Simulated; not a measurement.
# Cl8Hf6Co, r2SCAN: a self-consistent calculation at fixed positions

Program: an electronic-structure code (development build), plane waves with its own PAW datasets. The cell is a known structure type with other elements put in, at an estimated volume. It was generated, and needn't be a real material.

## Input

Lengths are in Å, energies in eV and positions fractional. Keys for the starting density, mixing and convergence are left out.

```yaml
crystal:
  lattice:
    - [0.0, 5.357364, 5.357364]
    - [5.357364, 0.0, 5.357364]
    - [5.357364, 5.357364, 0.0]
  atoms:
    - { symbol: Cl, position: [0.757, 0.243, 0.243] }
    - { symbol: Cl, position: [0.243, 0.757, 0.243] }
    - { symbol: Cl, position: [0.243, 0.757, 0.757] }
    - { symbol: Cl, position: [0.757, 0.243, 0.757] }
    - { symbol: Cl, position: [0.243, 0.243, 0.757] }
    - { symbol: Cl, position: [0.757, 0.757, 0.243] }
    - { symbol: Cl, position: [0.25, 0.25, 0.25] }
    - { symbol: Cl, position: [0.75, 0.75, 0.75] }
    - { symbol: Hf, position: [0.5, 0.0, 0.0] }
    - { symbol: Hf, position: [0.5, 0.0, 0.5] }
    - { symbol: Hf, position: [0.0, 0.5, 0.5] }
    - { symbol: Hf, position: [0.0, 0.5, 0.0] }
    - { symbol: Hf, position: [0.5, 0.5, 0.0] }
    - { symbol: Hf, position: [0.0, 0.0, 0.5] }
    - { symbol: Co, position: [0.0, 0.0, 0.0] }
kpoints:
  mp_grid: { grid: [3, 3, 3], shift: [0.0, 0.0, 0.0] }
magnetization:
  spin_polarized: false
scf:
  occupations: { method: gaussian, width: 0.0463 }
  lower_state_search: "off"
hamiltonian:
  pseudopotentials: { kind: paw }
  xc: r2scan
basis:
  ecutwfc: 500
```

## Result

- Free energy: -108197.2405 eV per cell, -7213.1494 eV per atom (its zero depends on the PAW datasets)
- Energy extrapolated to zero smearing: -108197.2329 eV per cell
- Valence electrons: 229
- k-points at the start of the run: 4
- Spin: not polarised

Electrons near each atom are the smooth valence density's integral over a sphere (radii in Å: Cl 1.28, Hf 1.40, Co 1.39). The spheres may overlap, only waves up to 11 Å⁻¹ are summed, and the values aren't ionic charges.

| Atom | Electrons |
|---|---|
| Cl 1 | 6.36 |
| Cl 2 | 6.36 |
| Cl 3 | 6.36 |
| Cl 4 | 6.36 |
| Cl 5 | 6.36 |
| Cl 6 | 6.36 |
| Cl 7 | 6.45 |
| Cl 8 | 6.45 |
| Hf 9 | 23.90 |
| Hf 10 | 23.90 |
| Hf 11 | 23.90 |
| Hf 12 | 23.90 |
| Hf 13 | 23.90 |
| Hf 14 | 23.90 |
| Co 15 | 16.25 |

Long-wave Fourier components of the smooth valence density, as its integral over the cell times exp(-iG·r), in electrons:

| h k l | d, Å | Re | Im |
|---|---|---|---|
| 0 0 1 | 6.186 | 17.2 | 0.00 |
| 0 1 0 | 6.186 | 17.2 | 0.00 |
| 1 0 0 | 6.186 | 17.2 | 0.00 |
| 1 1 1 | 6.186 | 17.2 | 0.00 |
| 0 1 1 | 5.357 | -29.5 | 0.00 |
| 1 0 1 | 5.357 | -29.5 | 0.00 |
| 1 1 0 | 5.357 | -29.5 | 0.00 |
| 0 1 -1 | 3.788 | -25.3 | 0.00 |
| 1 0 -1 | 3.788 | -25.3 | 0.00 |
| 1 1 2 | 3.788 | -25.3 | 0.00 |
| 1 2 1 | 3.788 | -25.3 | 0.00 |
| 1 -1 0 | 3.788 | -25.3 | 0.00 |
| 2 1 1 | 3.788 | -25.3 | 0.00 |
| 0 1 2 | 3.231 | 12.8 | 0.00 |

This state isn't known to be the ground state.
